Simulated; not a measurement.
# F6KRb2Bi, PBE: a self-consistent calculation at fixed positions

Program: an electronic-structure code (development build), plane waves with its own PAW datasets. The cell matches entry 1525837 of the Crystallography Open Database, at 0.983 times its volume per atom.

## Input

Lengths are in Å, energies in eV and positions fractional. Keys for the starting density, mixing and convergence are left out.

```yaml
crystal:
  lattice:
    - [0.0, 4.657805, 4.657805]
    - [4.657805, 0.0, 4.657805]
    - [4.657805, 4.657805, 0.0]
  atoms:
    - { symbol: F, position: [0.765, 0.235, 0.235] }
    - { symbol: F, position: [0.235, 0.765, 0.235] }
    - { symbol: F, position: [0.235, 0.765, 0.765] }
    - { symbol: F, position: [0.765, 0.235, 0.765] }
    - { symbol: F, position: [0.235, 0.235, 0.765] }
    - { symbol: F, position: [0.765, 0.765, 0.235] }
    - { symbol: K, position: [0.5, 0.5, 0.5] }
    - { symbol: Rb, position: [0.25, 0.25, 0.25] }
    - { symbol: Rb, position: [0.75, 0.75, 0.75] }
    - { symbol: Bi, position: [0.0, 0.0, 0.0] }
kpoints:
  mp_grid: { grid: [4, 4, 4], shift: [0.0, 0.0, 0.0] }
magnetization:
  spin_polarized: false
scf:
  occupations: { method: fermi_dirac }
  lower_state_search: "off"
hamiltonian:
  pseudopotentials: { kind: paw }
  xc: pbe
basis:
  ecutwfc: 420
```

## Result

- Free energy: -25328.4629 eV per cell, -2532.8463 eV per atom (its zero depends on the PAW datasets)
- Energy extrapolated to zero smearing: -25328.4629 eV per cell
- Valence electrons: 84
- k-points at the start of the run: 8
- Spin: not polarised

Electrons near each atom are the smooth valence density's integral over a sphere (radii in Å: F 0.96, K 1.40, Rb 1.40, Bi 1.40). The spheres may overlap, only waves up to 11 Å⁻¹ are summed, and the values aren't ionic charges.

| Atom | Electrons |
|---|---|
| F 1 | 6.71 |
| F 2 | 6.71 |
| F 3 | 6.71 |
| F 4 | 6.71 |
| F 5 | 6.71 |
| F 6 | 6.71 |
| K 7 | 7.96 |
| Rb 8 | 7.42 |
| Rb 9 | 7.42 |
| Bi 10 | 12.83 |

Long-wave Fourier components of the smooth valence density, as its integral over the cell times exp(-iG·r), in electrons:

| h k l | d, Å | Re | Im |
|---|---|---|---|
| 0 0 1 | 5.378 | 8.16 | 0.00 |
| 0 1 0 | 5.378 | 8.16 | 0.00 |
| 1 0 0 | 5.378 | 8.16 | 0.00 |
| 1 1 1 | 5.378 | 8.16 | 0.00 |
| 0 1 1 | 4.658 | 18.5 | 0.00 |
| 1 0 1 | 4.658 | 18.5 | 0.00 |
| 1 1 0 | 4.658 | 18.5 | 0.00 |
| 0 1 -1 | 3.294 | 12.2 | 0.00 |
| 1 0 -1 | 3.294 | 12.2 | 0.00 |
| 1 1 2 | 3.294 | 12.2 | 0.00 |
| 1 -1 0 | 3.294 | 12.2 | 0.00 |
| 1 2 1 | 3.294 | 12.2 | 0.00 |
| 2 1 1 | 3.294 | 12.2 | 0.00 |
| 0 1 2 | 2.809 | 1.59 | 0.00 |

This state isn't known to be the ground state.
